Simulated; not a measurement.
# S2KPNi, PBEsol: a self-consistent calculation at fixed positions

Program: an electronic-structure code (development build), plane waves with its own PAW datasets. The cell is a crystal's, with a point defect. It was generated, and needn't be a real material.

## Input

Lengths are in Å, energies in eV and positions fractional. Keys for the starting density, mixing and convergence are left out.

```yaml
crystal:
  lattice:
    - [0.009995, 3.922667, 0.001206]
    - [3.918223, 0.009995, -0.008621]
    - [1.978696, 1.964291, -6.621641]
  atoms:
    - { symbol: S, position: [0.325897, 0.331465, 0.253143] }
    - { symbol: S, position: [0.638172, 0.668009, 0.699498] }
    - { symbol: K, position: [0.963396, 0.064625, 0.985367] }
    - { symbol: P, position: [0.735786, 0.215006, 0.558842] }
    - { symbol: Ni, position: [0.306796, 0.75601, 0.495365] }
kpoints:
  mp_grid: { grid: [5, 5, 3], shift: [0.0, 0.0, 0.0] }
magnetization:
  spin_polarized: false
scf:
  occupations: { method: fermi_dirac }
  lower_state_search: "off"
hamiltonian:
  pseudopotentials: { kind: paw }
  xc: pbesol
basis:
  ecutwfc: 420
```

## Result

- Free energy: -9831.3958 eV per cell, -1966.2792 eV per atom (its zero depends on the PAW datasets)
- Energy extrapolated to zero smearing: -9831.3722 eV per cell
- Valence electrons: 44
- k-points at the start of the run: 38
- Spin: not polarised

Electrons near each atom are the smooth valence density's integral over a sphere (radii in Å: S 1.32, K 1.40, P 1.39, Ni 1.38). The spheres may overlap, only waves up to 11 Å⁻¹ are summed, and the values aren't ionic charges.

| Atom | Electrons |
|---|---|
| S 1 | 5.17 |
| S 2 | 5.67 |
| K 3 | 7.86 |
| P 4 | 4.58 |
| Ni 5 | 17.57 |

Long-wave Fourier components of the smooth valence density, as its integral over the cell times exp(-iG·r), in electrons:

| h k l | d, Å | Re | Im |
|---|---|---|---|
| 0 0 1 | 6.618 | -14.6 | 1.27 |
| 1 0 0 | 3.762 | -3.54 | -10.6 |
| 0 1 1 | 3.761 | 0.44 | -15.1 |
| 1 0 1 | 3.760 | 4.84 | 12.3 |
| 0 1 0 | 3.752 | 3.09 | 10.0 |
| 0 0 2 | 3.309 | 15.5 | -1.28 |
| 0 1 2 | 2.936 | 7.32 | 12.1 |
| 1 0 -1 | 2.932 | 15.2 | 11.5 |
| 1 0 2 | 2.931 | 5.01 | -8.06 |
| 0 1 -1 | 2.923 | 7.15 | -15.2 |
| 1 1 1 | 2.779 | -4.81 | 5.51 |
| 1 -1 0 | 2.765 | -5.61 | 7.58 |
| 1 1 2 | 2.565 | 17.5 | -4.33 |
| 1 1 0 | 2.560 | 15.1 | -5.47 |

This state isn't known to be the ground state.
